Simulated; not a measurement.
# O2LiCr, HSE06: a self-consistent calculation at fixed positions

Program: an electronic-structure code (development build), plane waves with its own PAW datasets. The cell is strained, with displaced atoms. It was generated, and needn't be a real material.

## Input

Lengths are in Å, energies in eV and positions fractional. Keys for the starting density, mixing and convergence are left out.

```yaml
crystal:
  lattice:
    - [2.897579, -0.004522, -0.001624]
    - [-1.452706, 2.531821, -0.007324]
    - [-8.2e-05, -1.701949, 4.847502]
  atoms:
    - { symbol: O, position: [0.357551, 0.570947, 0.732628] }
    - { symbol: O, position: [0.757479, 0.464837, 0.19101] }
    - { symbol: Li, position: [0.930609, 0.969782, 0.98179] }
    - { symbol: Cr, position: [0.533642, 0.057264, 0.494299], spin: 3.0 }
kpoints:
  mp_grid: { grid: [7, 7, 4], shift: [0, 0, 0] }
magnetization:
  spin_polarized: true
scf:
  occupations: { method: fermi_dirac }
hamiltonian:
  pseudopotentials: { kind: paw }
  xc: hse06
basis:
  ecutwfc: 420
```

## Result

- Free energy: -4718.4899 eV per cell, -1179.6225 eV per atom (its zero depends on the PAW datasets)
- Energy extrapolated to zero smearing: -4718.4899 eV per cell
- Valence electrons: 29
- k-points at the start of the run: 99
- Spin: collinear
- Total spin moment of the cell: about 3.0 μB

Electrons near each atom are the smooth valence density's integral over a sphere (radii in Å: O 0.95, Li 1.40, Cr 1.40). The spheres may overlap, only waves up to 11 Å⁻¹ are summed, and the values aren't ionic charges. The spin moments are the program's own, from other spheres that don't overlap.

| Atom | Electrons | Spin moment, μB |
|---|---|---|
| O 1 | 5.78 | 0.01 |
| O 2 | 5.67 | -0.01 |
| Li 3 | 4.54 | 0.00 |
| Cr 4 | 13.52 | 2.44 |

Long-wave Fourier components of the smooth valence density, as the integral over the cell of the density times exp(-iG·r), in electrons:

| h k l | d, Å | Re | Im |
|---|---|---|---|
| 0 0 1 | 4.842 | -7.76 | 0.14 |
| 0 1 -1 | 2.495 | -4.26 | 2.73 |
| 1 -1 0 | 2.480 | -6.45 | -0.71 |
| 1 0 0 | 2.473 | -8.60 | 3.26 |
| 0 0 2 | 2.421 | 3.04 | -2.49 |
| 0 1 0 | 2.384 | 1.91 | -1.64 |
| 1 -1 1 | 2.381 | 1.80 | 2.13 |
| 1 0 -1 | 2.376 | 3.11 | 2.83 |
| 0 1 -2 | 2.082 | 13.1 | -6.49 |
| 1 -1 -1 | 2.067 | 13.8 | -1.96 |
| 1 0 1 | 2.061 | 13.7 | -1.11 |
| 1 -1 2 | 1.905 | -6.15 | -1.04 |
| 1 0 -2 | 1.904 | -4.35 | 1.83 |
| 0 1 1 | 1.902 | -7.06 | 2.11 |

This state isn't known to be the ground state. A hybrid can settle in a wrong state on a partly filled d or f shell, so these values are doubtful.
